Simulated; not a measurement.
# DyO3Co, r2SCAN +U with spin-orbit coupling: a self-consistent calculation at fixed positions

Program: an electronic-structure code (development build), plane waves with its own PAW datasets. The cell is a known structure type with other elements put in, at an estimated volume. It was generated, and needn't be a real material.

## Input

Lengths are in Å, energies in eV and positions fractional. Keys for the starting density, mixing and convergence are left out.

```yaml
crystal:
  lattice:
    - [3.676555, 0.0, 0.0]
    - [0.0, 3.676555, 0.0]
    - [0.0, 0.0, 3.676555]
  atoms:
    - { symbol: Dy, position: [0.0, 0.0, 0.0], spin: 5, spin_axis: [1.0, 0.0, 0.0] }
    - { symbol: O, position: [0.5, 0.5, 0.0] }
    - { symbol: O, position: [0.0, 0.5, 0.5] }
    - { symbol: O, position: [0.5, 0.0, 0.5] }
    - { symbol: Co, position: [0.5, 0.5, 0.5], spin: 3, spin_axis: [1.0, 0.0, 0.0] }
kpoints:
  mp_grid: { grid: [5, 5, 5], shift: [0.0, 0.0, 0.0] }
magnetization:
  noncollinear: true
  spin_orbit: true
scf:
  occupations: { method: cold, width: 0.0104 }
hamiltonian:
  pseudopotentials: { kind: paw_fr }
  xc: r2scan
  hubbard:
    projectors: all-electron-ortho-atomic
    sites:
      - { species: Co, l: d, u_eff: 1.41 }
      - { species: Dy, l: f, u_eff: 6.82 }
basis:
  ecutwfc: 500
```

## Result

- Free energy: -17436.5601 eV per cell, -3487.3120 eV per atom (its zero depends on the PAW datasets)
- Energy extrapolated to zero smearing: -17436.5601 eV per cell
- Valence electrons: 55
- k-points at the start of the run: 125 (the crystal's symmetry wasn't imposed)
- Spin: spinor wavefunctions
- Total spin moment of the cell: about (5.0, 0.0, 0.0) μB

Electrons near each atom are the smooth valence density's integral over a sphere (radii in Å: Dy 1.40, O 0.95, Co 1.39). The spheres may overlap, only waves up to 11 Å⁻¹ are summed, and the values aren't ionic charges. The spin moments are the program's own, under a smooth weight round each atom that overlaps its neighbours', so an atom can show some of a neighbour's spin and they needn't add up to the total.

| Atom | Electrons | Spin moment (x, y, z), μB |
|---|---|---|
| Dy 1 | 17.53 | 4.82, 0.00, 0.00 |
| O 2 | 5.83 | 0.01, 0.00, 0.00 |
| O 3 | 5.84 | 0.01, 0.00, 0.00 |
| O 4 | 5.84 | 0.01, 0.00, 0.00 |
| Co 5 | 18.70 | 0.00, 0.00, 0.00 |

Eigenvalues of the Hubbard occupation matrices (spin and orbital together):

- Dy 1 4f: 0.00 0.00 0.01 0.01 0.01 0.99 0.99 0.99 1.00 1.00 1.00 1.00 1.00 1.00
- Co 5 3d: 0.32 0.32 0.32 0.32 0.99 0.99 0.99 0.99 0.99 0.99

Long-wave Fourier components of the smooth valence density, as the integral over the cell of the density times exp(-iG·r), in electrons:

| h k l | d, Å | Re | Im |
|---|---|---|---|
| 0 0 1 | 3.677 | -4.43 | 0.00 |
| 0 1 0 | 3.677 | -4.45 | 0.00 |
| 1 0 0 | 3.677 | -4.45 | 0.00 |
| 0 1 1 | 2.600 | 18.5 | 0.00 |
| 0 1 -1 | 2.600 | 18.5 | 0.00 |
| 1 0 1 | 2.600 | 18.5 | 0.00 |
| 1 0 -1 | 2.600 | 18.5 | 0.00 |
| 1 1 0 | 2.600 | 18.5 | 0.00 |
| 1 -1 0 | 2.600 | 18.5 | 0.00 |
| 1 1 1 | 2.123 | 9.02 | 0.00 |
| 1 1 -1 | 2.123 | 9.02 | 0.00 |
| 1 -1 1 | 2.123 | 9.02 | 0.00 |
| 1 -1 -1 | 2.123 | 9.02 | 0.00 |
| 0 0 2 | 1.838 | 24.5 | 0.00 |

This state isn't known to be the ground state. An open f shell has many self-consistent states, and a run often ends in a higher one.
